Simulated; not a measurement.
# K2Se7PbGa2Si2, a composed functional: a self-consistent calculation at fixed positions

Program: an electronic-structure code (development build), plane waves with its own PAW datasets. The cell is a crystal's, with a point defect. It was generated, and needn't be a real material.

## Input

Lengths are in Å, energies in eV and positions fractional. Keys for the starting density, mixing and convergence are left out.

```yaml
crystal:
  lattice:
    - [6.721863, -0.006476, 0.004749]
    - [-0.006546, 6.775666, 0.006921]
    - [-2.688765, 0.011285, 8.541937]
  atoms:
    - { symbol: K, position: [0.729582, 0.268601, 0.957602] }
    - { symbol: K, position: [0.27632, 0.75099, 0.062261] }
    - { symbol: Se, position: [0.005754, 0.993057, 0.277681] }
    - { symbol: Se, position: [0.989228, 0.490442, 0.730797] }
    - { symbol: Se, position: [0.012763, 0.008376, 0.72698] }
    - { symbol: Pb, position: [0.99614, 0.485894, 0.264897] }
    - { symbol: Ga, position: [0.766838, 0.24629, 0.45827] }
    - { symbol: Ga, position: [0.223406, 0.768724, 0.552264] }
    - { symbol: Si, position: [0.22303, 0.263321, 0.307053] }
    - { symbol: Si, position: [0.800201, 0.76057, 0.683286] }
    - { symbol: Se, position: [0.402944, 0.247072, 0.166233] }
    - { symbol: Se, position: [0.59033, 0.748005, 0.83023] }
    - { symbol: Se, position: [0.403327, 0.249685, 0.551924] }
    - { symbol: Se, position: [0.625749, 0.749, 0.450778] }
kpoints:
  mp_grid: { grid: [3, 3, 2], shift: [0.5, 0.5, 0.0] }
magnetization:
  spin_polarized: false
scf:
  occupations: { method: fermi_dirac }
  lower_state_search: "off"
hamiltonian:
  pseudopotentials: { kind: paw }
  xc: { exchange: { rpbe: 0.75, pbe: 0.25 }, correlation: lda }
total_charge: 1
basis:
  ecutwfc: 420
```

## Result

- Free energy: -62677.3712 eV per cell, -4476.9551 eV per atom (its zero depends on the PAW datasets)
- Energy extrapolated to zero smearing: -62677.2086 eV per cell
- Valence electrons: 177
- k-points at the start of the run: 10
- Spin: not polarised

Electrons near each atom are the smooth valence density's integral over a sphere (radii in Å: K 1.40, Se 1.40, Pb 1.40, Ga 1.40, Si 1.40). The spheres may overlap, only waves up to 11 Å⁻¹ are summed, and the values aren't ionic charges.

| Atom | Electrons |
|---|---|
| K 1 | 7.83 |
| K 2 | 7.81 |
| Se 3 | 15.02 |
| Se 4 | 15.09 |
| Se 5 | 15.13 |
| Pb 6 | 12.28 |
| Ga 7 | 11.56 |
| Ga 8 | 11.55 |
| Si 9 | 4.75 |
| Si 10 | 4.36 |
| Se 11 | 15.32 |
| Se 12 | 15.10 |
| Se 13 | 15.07 |
| Se 14 | 15.18 |

Long-wave Fourier components of the smooth valence density, as its integral over the cell times exp(-iG·r), in electrons:

| h k l | d, Å | Re | Im |
|---|---|---|---|
| 0 0 1 | 8.544 | -32.3 | 2.70 |
| 0 1 0 | 6.776 | 3.51 | -2.08 |
| 1 0 0 | 6.413 | 11.3 | 1.15 |
| 1 0 -1 | 6.077 | 7.52 | -4.91 |
| 0 1 1 | 5.314 | -25.0 | -3.04 |
| 0 1 -1 | 5.304 | 17.4 | 2.51 |
| 1 -1 0 | 4.660 | 5.62 | -4.62 |
| 1 1 0 | 4.655 | 1.36 | -4.45 |
| 1 -1 -1 | 4.530 | 5.35 | 5.86 |
| 1 0 1 | 4.520 | -13.0 | 0.60 |
| 1 1 -1 | 4.518 | -12.8 | 0.11 |
| 0 0 2 | 4.272 | -15.1 | -3.67 |
| 1 0 -2 | 4.180 | -12.7 | 3.84 |
| 1 1 1 | 3.760 | 12.6 | -3.60 |

This state isn't known to be the ground state.
